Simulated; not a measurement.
# HCs, PBE: a self-consistent calculation at fixed positions

Program: an electronic-structure code (development build), plane waves with its own PAW datasets. The cell is a crystal's, with a point defect. It was generated, and needn't be a real material.

## Input

Lengths are in Å, energies in eV and positions fractional. Keys for the starting density, mixing and convergence are left out.

```yaml
crystal:
  lattice:
    - [0.010286, 3.244584, 3.25723]
    - [3.244571, 0.001971, 3.265545]
    - [3.261023, 3.269351, -0.014481]
  atoms:
    - { symbol: H, position: [0.976033, 0.054704, 0.947789] }
    - { symbol: Cs, position: [0.582535, 0.506059, 0.493271] }
kpoints:
  mp_grid: { grid: [5, 5, 5], shift: [0.0, 0.0, 0.0] }
magnetization:
  spin_polarized: false
scf:
  occupations: { method: fermi_dirac }
  lower_state_search: "off"
hamiltonian:
  pseudopotentials: { kind: paw }
  xc: pbe
basis:
  ecutwfc: 420
```

## Result

- Free energy: -5686.8863 eV per cell, -2843.4431 eV per atom (its zero depends on the PAW datasets)
- Energy extrapolated to zero smearing: -5686.8863 eV per cell
- Valence electrons: 10
- k-points at the start of the run: 63
- Spin: not polarised

Electrons near each atom are the smooth valence density's integral over a sphere (radii in Å: H 0.66, Cs 1.40). The spheres may overlap, only waves up to 11 Å⁻¹ are summed, and the values aren't ionic charges.

| Atom | Electrons |
|---|---|
| H 1 | 0.59 |
| Cs 2 | 6.69 |

Long-wave Fourier components of the smooth valence density, as its integral over the cell times exp(-iG·r), in electrons:

| h k l | d, Å | Re | Im |
|---|---|---|---|
| 0 0 1 | 3.783 | -3.39 | 0.13 |
| 1 1 1 | 3.760 | -2.78 | 2.25 |
| 0 1 0 | 3.757 | -3.36 | -0.16 |
| 1 0 0 | 3.745 | -2.75 | 2.27 |
| 1 1 0 | 3.269 | 3.93 | -2.05 |
| 1 0 1 | 3.256 | 3.98 | -1.19 |
| 0 1 1 | 3.248 | 4.43 | 0.00 |
| 0 1 -1 | 2.315 | 1.84 | -0.47 |
| 1 1 2 | 2.309 | 1.74 | -0.38 |
| 1 0 -1 | 2.306 | 1.71 | -0.83 |
| 1 2 1 | 2.302 | 1.70 | -0.83 |
| 2 1 1 | 2.299 | 1.23 | -1.01 |
| 1 -1 0 | 2.290 | 1.67 | -0.35 |
| 1 1 -1 | 1.975 | -0.10 | 0.13 |

This state isn't known to be the ground state.
